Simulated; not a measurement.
# Si2Se4Hg, a composed functional: a self-consistent calculation at fixed positions

Program: an electronic-structure code (development build), plane waves with its own PAW datasets. The cell is a known structure type with other elements put in, at an estimated volume. It was generated, and needn't be a real material.

## Input

Lengths are in Å, energies in eV and positions fractional. Keys for the starting density, mixing and convergence are left out.

```yaml
crystal:
  lattice:
    - [0.0, 5.695842, 0.0]
    - [5.695842, 0.0, 0.0]
    - [2.847921, 2.847921, -5.371931]
  atoms:
    - { symbol: Si, position: [0.75, 0.25, 0.5] }
    - { symbol: Se, position: [0.375, 0.375, 0.75] }
    - { symbol: Se, position: [0.625, 0.125, 0.25] }
    - { symbol: Se, position: [0.875, 0.875, 0.75] }
    - { symbol: Se, position: [0.125, 0.625, 0.25] }
    - { symbol: Si, position: [0.5, 0.5, 0.0] }
    - { symbol: Hg, position: [0.0, 0.0, 0.0] }
kpoints:
  mp_grid: { grid: [2, 2, 2], shift: [0, 0, 0] }
magnetization:
  spin_polarized: false
scf:
  occupations: { method: fermi_dirac, width: 0.0196 }
hamiltonian:
  pseudopotentials: { kind: paw }
  xc: { preset: r2scan0, exx: 0.086 }
basis:
  ecutwfc: 500
```

## Result

The hybrid ran on the mesh above. Its free energy and density were then corrected to a 4×4×4 mesh, by adding the change that an r2SCAN run showed between the two meshes.

- Free energy: -37015.1331 eV per cell, -5287.8762 eV per atom (its zero depends on the PAW datasets)
- Valence electrons: 92
- k-points at the start of the run: 4
- Spin: not polarised

Electrons near each atom are the smooth valence density's integral over a sphere (radii in Å: Si 1.40, Se 1.40, Hg 1.40). The spheres may overlap, only waves up to 11 Å⁻¹ are summed, and the values aren't ionic charges.

| Atom | Electrons |
|---|---|
| Si 1 | 3.25 |
| Se 2 | 15.17 |
| Se 3 | 15.17 |
| Se 4 | 15.17 |
| Se 5 | 15.17 |
| Si 6 | 3.28 |
| Hg 7 | 19.00 |

Long-wave Fourier components of the smooth valence density, as its integral over the cell times exp(-iG·r), in electrons:

| h k l | d, Å | Re | Im |
|---|---|---|---|
| 0 0 1 | 5.372 | 16.9 | 0.00 |
| 0 1 0 | 5.032 | 14.2 | -2.34 |
| 0 1 1 | 5.032 | 14.2 | 2.34 |
| 1 0 0 | 5.032 | 14.2 | 2.34 |
| 1 0 1 | 5.032 | 14.2 | -2.34 |
| 1 1 1 | 4.028 | 15.0 | 0.00 |
| 1 -1 0 | 4.028 | 15.0 | 0.00 |
| 1 1 0 | 3.223 | 15.6 | 45.6 |
| 1 1 2 | 3.223 | 15.6 | -45.6 |
| 1 -1 1 | 3.223 | 15.6 | 45.6 |
| 1 -1 -1 | 3.223 | 15.6 | -45.6 |
| 0 1 2 | 3.032 | 11.6 | -0.82 |
| 0 1 -1 | 3.032 | 11.6 | 0.82 |
| 1 0 2 | 3.032 | 11.6 | 0.82 |

This state isn't known to be the ground state.
